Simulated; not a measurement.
# W2PtBr, PBEsol with spin-orbit coupling: a self-consistent calculation at fixed positions

Program: an electronic-structure code (development build), plane waves with its own PAW datasets. The cell is a known structure type with other elements put in, at an estimated volume. It was generated, and needn't be a real material.

## Input

Lengths are in Å, energies in eV and positions fractional. Keys for the starting density, mixing and convergence are left out.

```yaml
crystal:
  lattice:
    - [3.550892, 0.0, 0.0]
    - [-1.775446, 3.075164, 0.0]
    - [0.0, -2.050106, 6.573114]
  atoms:
    - { symbol: W, position: [0.2277, 0.4554, 0.6831] }
    - { symbol: W, position: [0.7723, 0.5446, 0.3169] }
    - { symbol: Pt, position: [0.5, 0.0, 0.5] }
    - { symbol: Br, position: [0.0, 0.0, 0.0] }
kpoints:
  mp_grid: { grid: [6, 6, 3], shift: [0.0, 0.5, 0.0] }
magnetization:
  noncollinear: true
  spin_orbit: true
scf:
  occupations: { method: fermi_dirac }
hamiltonian:
  pseudopotentials: { kind: paw_fr }
  xc: pbesol
basis:
  ecutwfc: 420
```

## Result

- Free energy: -35709.9406 eV per cell, -8927.4851 eV per atom (its zero depends on the PAW datasets)
- Energy extrapolated to zero smearing: -35709.8463 eV per cell
- Valence electrons: 53
- k-points at the start of the run: 33
- Spin: spinor wavefunctions, with every site's spin moment under 0.01 μB

Electrons near each atom are the smooth valence density's integral over a sphere (radii in Å: W 1.40, Pt 1.40, Br 1.40). The spheres may overlap, only waves up to 11 Å⁻¹ are summed, and the values aren't ionic charges.

| Atom | Electrons |
|---|---|
| W 1 | 12.78 |
| W 2 | 12.78 |
| Pt 3 | 18.21 |
| Br 4 | 6.13 |

Long-wave Fourier components of the smooth valence density, as its integral over the cell times exp(-iG·r), in electrons:

| h k l | d, Å | Re | Im |
|---|---|---|---|
| 0 0 1 | 6.573 | -20.2 | 0.00 |
| 0 0 2 | 3.287 | 4.35 | 0.00 |
| 0 1 -1 | 3.038 | -5.97 | 0.00 |
| 1 0 0 | 3.038 | -5.97 | 0.00 |
| 1 -1 0 | 3.038 | -5.97 | 0.00 |
| 0 1 0 | 2.936 | -0.47 | 0.00 |
| 1 0 -1 | 2.936 | -0.46 | 0.00 |
| 1 -1 1 | 2.936 | -0.46 | 0.00 |
| 0 1 -2 | 2.609 | 21.7 | 0.00 |
| 1 0 1 | 2.609 | 21.7 | 0.00 |
| 1 -1 -1 | 2.609 | 21.7 | 0.00 |
| 0 1 1 | 2.425 | 0.45 | 0.00 |
| 1 0 -2 | 2.425 | 0.45 | 0.00 |
| 1 -1 2 | 2.425 | 0.45 | 0.00 |

This state isn't known to be the ground state.
